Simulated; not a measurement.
# EuF2, PBE: a self-consistent calculation at fixed positions

Program: an electronic-structure code (development build), plane waves with its own PAW datasets. The cell is a known structure type with other elements put in, at an estimated volume. It was generated, and needn't be a real material.

## Input

Lengths are in Å, energies in eV and positions fractional. Keys for the starting density, mixing and convergence are left out.

```yaml
crystal:
  lattice:
    - [0.0, 2.95544726, 2.95544726]
    - [2.95544726, 0.0, 2.95544726]
    - [2.95544726, 2.95544726, 0.0]
  atoms:
    - { symbol: Eu, position: [0.0, 0.0, 0.0], spin: 7.0 }
    - { symbol: F, position: [0.25, 0.25, 0.25] }
    - { symbol: F, position: [0.75, 0.75, 0.75] }
kpoints:
  mp_grid: { grid: [5, 5, 5], shift: [0.0, 0.0, 0.0] }
magnetization:
  spin_polarized: true
scf:
  occupations: { method: fermi_dirac, width: 0.0659 }
hamiltonian:
  pseudopotentials: { kind: paw }
  xc: pbe
basis:
  ecutwfc: 420
```

## Result

- Free energy: -10388.9513 eV per cell, -3462.9838 eV per atom (its zero depends on the PAW datasets)
- Energy extrapolated to zero smearing: -10388.9478 eV per cell
- Valence electrons: 31
- k-points at the start of the run: 10
- Spin: collinear
- Total spin moment of the cell: about 7.0 μB

Electrons near each atom are the smooth valence density's integral over a sphere (radii in Å: Eu 1.40, F 0.96). The spheres may overlap, only waves up to 11 Å⁻¹ are summed, and the values aren't ionic charges. The spin moments are the program's own, from other spheres that don't overlap.

| Atom | Electrons | Spin moment, μB |
|---|---|---|
| Eu 1 | 14.82 | 6.76 |
| F 2 | 6.71 | 0.00 |
| F 3 | 6.71 | 0.00 |

Long-wave Fourier components of the smooth valence density, as its integral over the cell times exp(-iG·r), in electrons:

| h k l | d, Å | Re | Im |
|---|---|---|---|
| 0 0 1 | 3.413 | 10.9 | 0.00 |
| 0 1 0 | 3.413 | 10.9 | 0.00 |
| 1 0 0 | 3.413 | 10.9 | 0.00 |
| 1 1 1 | 3.413 | 10.9 | 0.00 |
| 0 1 1 | 2.955 | -1.28 | 0.00 |
| 1 0 1 | 2.955 | -1.28 | 0.00 |
| 1 1 0 | 2.955 | -1.28 | 0.00 |
| 0 1 -1 | 2.090 | 14.9 | 0.00 |
| 1 0 -1 | 2.090 | 14.9 | 0.00 |
| 1 1 2 | 2.090 | 14.9 | 0.00 |
| 1 2 1 | 2.090 | 14.9 | 0.00 |
| 1 -1 0 | 2.090 | 14.9 | 0.00 |
| 2 1 1 | 2.090 | 14.9 | 0.00 |
| 1 1 -1 | 1.782 | 4.96 | 0.00 |

This state isn't known to be the ground state.
